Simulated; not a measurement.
# Rb4Ga2S6, PBE: a self-consistent calculation at fixed positions

Program: an electronic-structure code (development build), plane waves with its own PAW datasets. The cell is a slab in vacuum. It was generated, and needn't be a real material.

## Input

Lengths are in Å, energies in eV and positions fractional. Keys for the starting density, mixing and convergence are left out.

```yaml
crystal:
  lattice:
    - [7.530564, 0.0, 0.0]
    - [-3.30981, -12.473913, 0.0]
    - [0.0, 0.0, 14.865919]
  atoms:
    - { symbol: Rb, position: [0.678411, 0.544361, 0.192665] }
    - { symbol: Rb, position: [0.620853, 0.898274, 0.208569] }
    - { symbol: Rb, position: [0.162152, 0.597399, 0.035039] }
    - { symbol: Rb, position: [0.829504, 0.211916, 0.090865] }
    - { symbol: Ga, position: [0.172269, 0.023437, 0.106171] }
    - { symbol: Ga, position: [0.944105, 0.846587, 0.010244] }
    - { symbol: S, position: [0.248893, 0.633513, 0.248126] }
    - { symbol: S, position: [0.168985, 0.83169, 0.10303] }
    - { symbol: S, position: [0.4238, 0.088575, 0.082027] }
    - { symbol: S, position: [0.600494, 0.761157, 0.001911] }
    - { symbol: S, position: [0.033148, 0.0563, 0.218754] }
    - { symbol: S, position: [0.297095, 0.379819, 0.128677] }
kpoints:
  mp_grid: { grid: [3, 2, 1], shift: [0.0, 0.0, 0.0] }
magnetization:
  spin_polarized: false
scf:
  occupations: { method: fermi_dirac }
  lower_state_search: "off"
hamiltonian:
  pseudopotentials: { kind: paw }
  xc: pbe
basis:
  ecutwfc: 420
```

## Result

- Free energy: -26049.5530 eV per cell, -2170.7961 eV per atom (its zero depends on the PAW datasets)
- Energy extrapolated to zero smearing: -26049.3661 eV per cell
- Valence electrons: 98
- k-points at the start of the run: 4
- Spin: not polarised

Electrons near each atom are the smooth valence density's integral over a sphere (radii in Å: Rb 1.40, Ga 1.40, S 1.32). The spheres may overlap, only waves up to 11 Å⁻¹ are summed, and the values aren't ionic charges.

| Atom | Electrons |
|---|---|
| Rb 1 | 7.43 |
| Rb 2 | 7.44 |
| Rb 3 | 7.45 |
| Rb 4 | 7.44 |
| Ga 5 | 12.81 |
| Ga 6 | 11.81 |
| S 7 | 4.93 |
| S 8 | 5.23 |
| S 9 | 5.58 |
| S 10 | 5.04 |
| S 11 | 5.34 |
| S 12 | 4.95 |

Long-wave Fourier components of the smooth valence density, as its integral over the cell times exp(-iG·r), in electrons:

| h k l | d, Å | Re | Im |
|---|---|---|---|
| 0 0 1 | 14.866 | 64.4 | -54.0 |
| 0 1 0 | 12.474 | 19.0 | 18.6 |
| 0 1 1 | 9.556 | 19.7 | 3.61 |
| 0 1 -1 | 9.556 | 11.8 | 21.7 |
| 0 0 2 | 7.433 | 11.3 | -49.7 |
| 1 0 0 | 7.279 | 12.5 | -10.4 |
| 1 -1 0 | 7.133 | 11.7 | -4.00 |
| 1 0 1 | 6.537 | 5.50 | -9.66 |
| 1 0 -1 | 6.537 | 20.0 | -5.39 |
| 1 -1 1 | 6.431 | 8.20 | -13.7 |
| 1 -1 -1 | 6.431 | 7.75 | -2.72 |
| 0 1 2 | 6.385 | 3.63 | -5.88 |
| 0 1 -2 | 6.385 | 11.0 | 21.3 |
| 0 2 0 | 6.237 | 9.37 | -2.37 |

This state isn't known to be the ground state.
